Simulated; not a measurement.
# Ge4Ni2Tb2, r2SCAN: a self-consistent calculation at fixed positions

Program: an electronic-structure code (development build), plane waves with its own PAW datasets. The cell is strained, with displaced atoms. It was generated, and needn't be a real material.

## Input

Lengths are in Å, energies in eV and positions fractional. Keys for the starting density, mixing and convergence are left out.

```yaml
crystal:
  lattice:
    - [4.012296, 2.6e-05, 1.5e-05]
    - [2.006096, -7.989098, 0.000108]
    - [-1.5e-05, 5.0e-05, -3.93732]
  atoms:
    - { symbol: Ge, position: [0.48538, 0.10467, 0.774661] }
    - { symbol: Ge, position: [0.513815, 0.897386, 0.274577] }
    - { symbol: Ge, position: [0.665469, 0.508911, 0.707277] }
    - { symbol: Ge, position: [0.216619, 0.507663, 0.303255] }
    - { symbol: Ni, position: [0.317234, 0.404717, 0.804177], spin: 2.0 }
    - { symbol: Ni, position: [0.68452, 0.641653, 0.26839], spin: 2.0 }
    - { symbol: Tb, position: [0.208459, 0.780759, 0.730647], spin: 6.0 }
    - { symbol: Tb, position: [0.862761, 0.219999, 0.289162], spin: 6.0 }
kpoints:
  mp_grid: { grid: [5, 3, 5], shift: [0.5, 0.5, 0.0] }
magnetization:
  spin_polarized: true
scf:
  occupations: { method: fermi_dirac }
hamiltonian:
  pseudopotentials: { kind: paw }
  xc: r2scan
basis:
  ecutwfc: 500
```

## Result

- Free energy: -48816.1185 eV per cell, -6102.0148 eV per atom (its zero depends on the PAW datasets)
- Energy extrapolated to zero smearing: -48816.0581 eV per cell
- Valence electrons: 130
- k-points at the start of the run: 38
- Spin: collinear
- Total spin moment of the cell: about 12.2 μB

Electrons near each atom are the smooth valence density's integral over a sphere (radii in Å: Ge 1.40, Ni 1.38, Tb 1.40). The spheres may overlap, only waves up to 11 Å⁻¹ are summed, and the values aren't ionic charges. The spin moments are the program's own, from other spheres that don't overlap.

| Atom | Electrons | Spin moment, μB |
|---|---|---|
| Ge 1 | 13.21 | -0.03 |
| Ge 2 | 13.60 | -0.01 |
| Ge 3 | 14.65 | -0.01 |
| Ge 4 | 13.99 | -0.01 |
| Ni 5 | 19.02 | 0.02 |
| Ni 6 | 18.82 | 0.01 |
| Tb 7 | 17.07 | 5.98 |
| Tb 8 | 16.83 | 5.99 |

Long-wave Fourier components of the smooth valence density, as its integral over the cell times exp(-iG·r), in electrons:

| h k l | d, Å | Re | Im |
|---|---|---|---|
| 0 1 0 | 7.989 | -23.8 | 4.92 |
| 0 2 0 | 3.995 | 4.62 | -3.02 |
| 0 0 1 | 3.937 | -8.32 | -0.17 |
| 1 0 0 | 3.892 | -25.2 | -4.14 |
| 1 1 0 | 3.892 | 0.62 | -3.27 |
| 0 1 -1 | 3.532 | -4.49 | -2.42 |
| 0 1 1 | 3.532 | 9.27 | -7.31 |
| 1 -1 0 | 3.205 | -4.64 | 9.03 |
| 1 2 0 | 3.205 | 11.4 | -7.46 |
| 0 2 -1 | 2.804 | 14.5 | -3.17 |
| 0 2 1 | 2.804 | -14.2 | 10.9 |
| 1 1 -1 | 2.768 | 18.5 | -3.44 |
| 1 0 -1 | 2.768 | -29.4 | 4.79 |
| 1 0 1 | 2.768 | 24.2 | -15.8 |

This state isn't known to be the ground state. An open f shell has many self-consistent states, and a run often ends in a higher one.
